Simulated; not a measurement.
# W2B4, a composed functional: a self-consistent calculation at fixed positions

Program: an electronic-structure code (development build), plane waves with its own PAW datasets. The cell is a known structure type with other elements put in, then strained and with its atoms displaced. It was generated, and needn't be a real material.

## Input

Lengths are in Å, energies in eV and positions fractional. Keys for the starting density, mixing and convergence are left out.

```yaml
crystal:
  lattice:
    - [2.987076, -0.000798, -0.019388]
    - [1.495272, -6.488043, -0.00082]
    - [0.018785, 0.003959, -2.879745]
  atoms:
    - { symbol: W, position: [0.984967, 0.157997, 0.771819] }
    - { symbol: W, position: [0.009687, 0.823567, 0.234942] }
    - { symbol: B, position: [0.269277, 0.367849, 0.287825] }
    - { symbol: B, position: [0.734225, 0.609127, 0.750245] }
    - { symbol: B, position: [0.495467, 0.073514, 0.21547] }
    - { symbol: B, position: [0.493306, 0.933302, 0.701475] }
kpoints:
  mp_grid: { grid: [4, 2, 4], shift: [0, 0, 0] }
magnetization:
  spin_polarized: false
scf:
  occupations: { method: fermi_dirac }
hamiltonian:
  pseudopotentials: { kind: paw }
  xc:
    exchange: pbe
    correlation: pbe
    exx: { coeff: 0.489, omega: 0.257 }
basis:
  ecutwfc: 420
```

## Result

The hybrid ran on the mesh above. Its free energy and density were then corrected to a 6×3×6 mesh, by adding the change that a PBE run showed between the two meshes.

- Free energy: -21391.7402 eV per cell, -3565.2900 eV per atom (its zero depends on the PAW datasets)
- Valence electrons: 40
- k-points at the start of the run: 20
- Spin: not polarised

Electrons near each atom are the smooth valence density's integral over a sphere (radii in Å: W 1.40, B 1.15). The spheres may overlap, only waves up to 11 Å⁻¹ are summed, and the values aren't ionic charges.

| Atom | Electrons |
|---|---|
| W 1 | 13.76 |
| W 2 | 13.48 |
| B 3 | 2.57 |
| B 4 | 2.48 |
| B 5 | 4.35 |
| B 6 | 4.36 |

Long-wave Fourier components of the smooth valence density, as its integral over the cell times exp(-iG·r), in electrons:

| h k l | d, Å | Re | Im |
|---|---|---|---|
| 0 1 0 | 6.488 | 12.9 | 0.33 |
| 0 2 0 | 3.244 | -5.74 | -0.99 |
| 1 1 0 | 2.911 | 3.95 | 0.46 |
| 1 0 0 | 2.910 | 11.3 | 0.14 |
| 0 0 1 | 2.880 | 1.25 | -0.01 |
| 0 1 -1 | 2.635 | -7.69 | -0.80 |
| 0 1 1 | 2.629 | 9.27 | 0.24 |
| 1 2 0 | 2.458 | -4.67 | -0.46 |
| 1 -1 0 | 2.457 | 4.39 | -0.41 |
| 0 3 0 | 2.163 | -7.72 | -1.43 |
| 0 2 -1 | 2.156 | -8.14 | -1.80 |
| 0 2 1 | 2.151 | 7.06 | 0.37 |
| 1 0 1 | 2.061 | -0.34 | 0.17 |
| 1 1 1 | 2.060 | 8.61 | 0.53 |

This state isn't known to be the ground state.
